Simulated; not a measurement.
# NCe, PBE: a self-consistent calculation at fixed positions

Program: an electronic-structure code (development build), plane waves with its own PAW datasets. The cell is a known structure type with other elements put in, then strained and with its atoms displaced. It was generated, and needn't be a real material.

## Input

Lengths are in Å, energies in eV and positions fractional. Keys for the starting density, mixing and convergence are left out.

```yaml
crystal:
  lattice:
    - [3.666269, -1.8e-05, 0.089415]
    - [-1.8e-05, 3.516852, -0.005226]
    - [0.089415, -0.005226, 3.536762]
  atoms:
    - { symbol: "N", position: [0.00094, 0.996248, 0.99629] }
    - { symbol: Ce, position: [0.506244, 0.487057, 0.500789] }
kpoints:
  mp_grid: { grid: [5, 5, 5], shift: [0.5, 0.5, 0.5] }
magnetization:
  spin_polarized: false
scf:
  occupations: { method: fermi_dirac }
  lower_state_search: "off"
hamiltonian:
  pseudopotentials: { kind: paw }
  xc: pbe
basis:
  ecutwfc: 420
```

## Result

- Free energy: -6959.3385 eV per cell, -3479.6693 eV per atom (its zero depends on the PAW datasets)
- Energy extrapolated to zero smearing: -6959.2082 eV per cell
- Valence electrons: 17
- k-points at the start of the run: 63
- Spin: not polarised

Electrons near each atom are the smooth valence density's integral over a sphere (radii in Å: N 1.02, Ce 1.40). The spheres may overlap, only waves up to 11 Å⁻¹ are summed, and the values aren't ionic charges.

| Atom | Electrons |
|---|---|
| N 1 | 4.42 |
| Ce 2 | 9.18 |

Long-wave Fourier components of the smooth valence density, as its integral over the cell times exp(-iG·r), in electrons:

| h k l | d, Å | Re | Im |
|---|---|---|---|
| 1 0 0 | 3.663 | -2.03 | 0.22 |
| 0 0 1 | 3.534 | -1.86 | 0.12 |
| 0 1 0 | 3.517 | -1.81 | -0.38 |
| 1 0 1 | 2.609 | 6.49 | -0.10 |
| 1 1 0 | 2.537 | 6.15 | 0.19 |
| 1 -1 0 | 2.537 | 6.12 | -0.48 |
| 0 1 -1 | 2.496 | 5.94 | 0.27 |
| 0 1 1 | 2.489 | 5.90 | 0.37 |
| 1 0 -1 | 2.482 | 5.89 | -0.19 |
| 1 -1 1 | 2.097 | 0.10 | 0.23 |
| 1 1 1 | 2.093 | 0.09 | 0.01 |
| 1 1 -1 | 2.030 | 0.16 | -0.09 |
| 1 -1 -1 | 2.026 | 0.17 | 0.10 |
| 2 0 0 | 1.831 | 2.55 | -0.10 |

This state isn't known to be the ground state.
